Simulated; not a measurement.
# Ga4Au12, PBE: a self-consistent calculation at fixed positions

Program: an electronic-structure code (development build), plane waves with its own PAW datasets. The cell is a known structure type with other elements put in, then strained and with its atoms displaced. It was generated, and needn't be a real material.

## Input

Lengths are in Å, energies in eV and positions fractional. Keys for the starting density, mixing and convergence are left out.

```yaml
crystal:
  lattice:
    - [5.703065, 0.200811, -0.047336]
    - [0.200811, 5.923765, 0.086809]
    - [-0.068215, 0.125098, 8.32774]
  atoms:
    - { symbol: Ga, position: [0.998484, 0.482291, 0.258018] }
    - { symbol: Ga, position: [0.514545, 0.997393, 0.290617] }
    - { symbol: Ga, position: [0.491799, 0.978936, 0.751522] }
    - { symbol: Ga, position: [0.982909, 0.494521, 0.717384] }
    - { symbol: Au, position: [0.254456, 0.693928, 0.989081] }
    - { symbol: Au, position: [0.265359, 0.259952, 0.991521] }
    - { symbol: Au, position: [0.766281, 0.240798, 0.019753] }
    - { symbol: Au, position: [0.770035, 0.770647, 0.006826] }
    - { symbol: Au, position: [0.972876, 0.024229, 0.22575] }
    - { symbol: Au, position: [0.449398, 0.502722, 0.767591] }
    - { symbol: Au, position: [0.030999, 0.997446, 0.766032] }
    - { symbol: Au, position: [0.494274, 0.559772, 0.286529] }
    - { symbol: Au, position: [0.299042, 0.773572, 0.506089] }
    - { symbol: Au, position: [0.242113, 0.273484, 0.482295] }
    - { symbol: Au, position: [0.752962, 0.233251, 0.52847] }
    - { symbol: Au, position: [0.7912, 0.721715, 0.510205] }
kpoints:
  mp_grid: { grid: [3, 3, 2], shift: [0.0, 0.0, 0.5] }
magnetization:
  spin_polarized: false
scf:
  occupations: { method: fermi_dirac }
  lower_state_search: "off"
hamiltonian:
  pseudopotentials: { kind: paw }
  xc: pbe
basis:
  ecutwfc: 420
```

## Result

- Free energy: -172921.9310 eV per cell, -10807.6207 eV per atom (its zero depends on the PAW datasets)
- Energy extrapolated to zero smearing: -172921.8420 eV per cell
- Valence electrons: 280
- k-points at the start of the run: 9
- Spin: not polarised

Electrons near each atom are the smooth valence density's integral over a sphere (radii in Å: Ga 1.40, Au 1.40). The spheres may overlap, only waves up to 11 Å⁻¹ are summed, and the values aren't ionic charges.

| Atom | Electrons |
|---|---|
| Ga 1 | 11.93 |
| Ga 2 | 12.00 |
| Ga 3 | 11.93 |
| Ga 4 | 12.10 |
| Au 5 | 18.03 |
| Au 6 | 17.94 |
| Au 7 | 17.98 |
| Au 8 | 17.84 |
| Au 9 | 18.03 |
| Au 10 | 18.03 |
| Au 11 | 17.88 |
| Au 12 | 17.96 |
| Au 13 | 18.04 |
| Au 14 | 17.92 |
| Au 15 | 17.86 |
| Au 16 | 17.96 |

Long-wave Fourier components of the smooth valence density, as its integral over the cell times exp(-iG·r), in electrons:

| h k l | d, Å | Re | Im |
|---|---|---|---|
| 0 0 1 | 8.324 | -3.42 | 2.83 |
| 0 1 0 | 5.911 | -3.88 | 2.88 |
| 1 0 0 | 5.692 | 2.33 | -4.21 |
| 0 1 1 | 4.891 | 1.91 | -3.41 |
| 0 1 -1 | 4.751 | 4.64 | -1.73 |
| 1 0 -1 | 4.739 | -3.02 | -0.56 |
| 1 0 1 | 4.660 | 16.7 | -1.57 |
| 1 1 0 | 4.250 | 13.9 | 0.72 |
| 0 0 2 | 4.162 | 19.4 | 4.23 |
| 1 -1 0 | 3.965 | 12.8 | 22.1 |
| 1 1 1 | 3.798 | 4.84 | 16.4 |
| 1 1 -1 | 3.772 | 11.5 | 10.4 |
| 1 -1 -1 | 3.627 | -0.96 | 7.19 |
| 1 -1 1 | 3.535 | 19.0 | 3.73 |

This state isn't known to be the ground state.
